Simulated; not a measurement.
# Te4CdAl2, PBE: a self-consistent calculation at fixed positions

Program: an electronic-structure code (development build), plane waves with its own PAW datasets. The cell is disordered. It was generated, and needn't be a real material.

## Input

Lengths are in Å, energies in eV and positions fractional. Keys for the starting density, mixing and convergence are left out.

```yaml
crystal:
  lattice:
    - [6.218469, 0.48255, -0.293742]
    - [1.039907, 6.409462, -1.244956]
    - [0.368558, 1.26799, 6.043363]
  atoms:
    - { symbol: Te, position: [0.540265, 0.689357, 0.555488] }
    - { symbol: Te, position: [0.29715, 0.686482, 0.06666] }
    - { symbol: Te, position: [0.991286, 0.347151, 0.217859] }
    - { symbol: Te, position: [0.748565, 0.881003, 0.015846] }
    - { symbol: Cd, position: [0.986795, 0.903976, 0.512993] }
    - { symbol: Al, position: [0.517244, 0.245825, 0.351165] }
    - { symbol: Al, position: [0.296652, 0.143443, 0.789875] }
kpoints:
  mp_grid: { grid: [3, 3, 3], shift: [0.0, 0.0, 0.5] }
magnetization:
  spin_polarized: false
scf:
  occupations: { method: fermi_dirac }
  lower_state_search: "off"
hamiltonian:
  pseudopotentials: { kind: paw }
  xc: pbe
basis:
  ecutwfc: 420
```

## Result

- Free energy: -37246.9236 eV per cell, -5320.9891 eV per atom (its zero depends on the PAW datasets)
- Energy extrapolated to zero smearing: -37246.8447 eV per cell
- Valence electrons: 90
- k-points at the start of the run: 14
- Spin: not polarised

Electrons near each atom are the smooth valence density's integral over a sphere (radii in Å: Te 1.40, Cd 1.40, Al 1.40). The spheres may overlap, only waves up to 11 Å⁻¹ are summed, and the values aren't ionic charges.

| Atom | Electrons |
|---|---|
| Te 1 | 13.90 |
| Te 2 | 13.87 |
| Te 3 | 13.92 |
| Te 4 | 13.90 |
| Cd 5 | 18.51 |
| Al 6 | 1.57 |
| Al 7 | 1.55 |

Long-wave Fourier components of the smooth valence density, as the integral over the cell of the density times exp(-iG·r), in electrons:

| h k l | d, Å | Re | Im |
|---|---|---|---|
| 0 1 0 | 6.417 | 7.77 | 30.4 |
| 0 0 1 | 6.182 | -2.41 | -14.0 |
| 1 0 0 | 6.059 | 11.6 | 4.67 |
| 1 1 0 | 5.052 | 10.6 | -1.37 |
| 0 1 1 | 4.492 | -15.0 | 5.34 |
| 0 1 -1 | 4.413 | 3.23 | -11.0 |
| 1 0 1 | 4.380 | -8.12 | -15.4 |
| 1 0 -1 | 4.276 | -2.61 | 9.48 |
| 1 1 1 | 3.979 | -16.3 | 10.1 |
| 1 -1 0 | 3.957 | 12.6 | 24.4 |
| 1 1 -1 | 3.848 | -8.10 | 4.73 |
| 1 -1 1 | 3.340 | -10.4 | 26.8 |
| 1 -1 -1 | 3.325 | -28.5 | 2.57 |
| 0 2 0 | 3.208 | -12.3 | 17.8 |

This state isn't known to be the ground state.
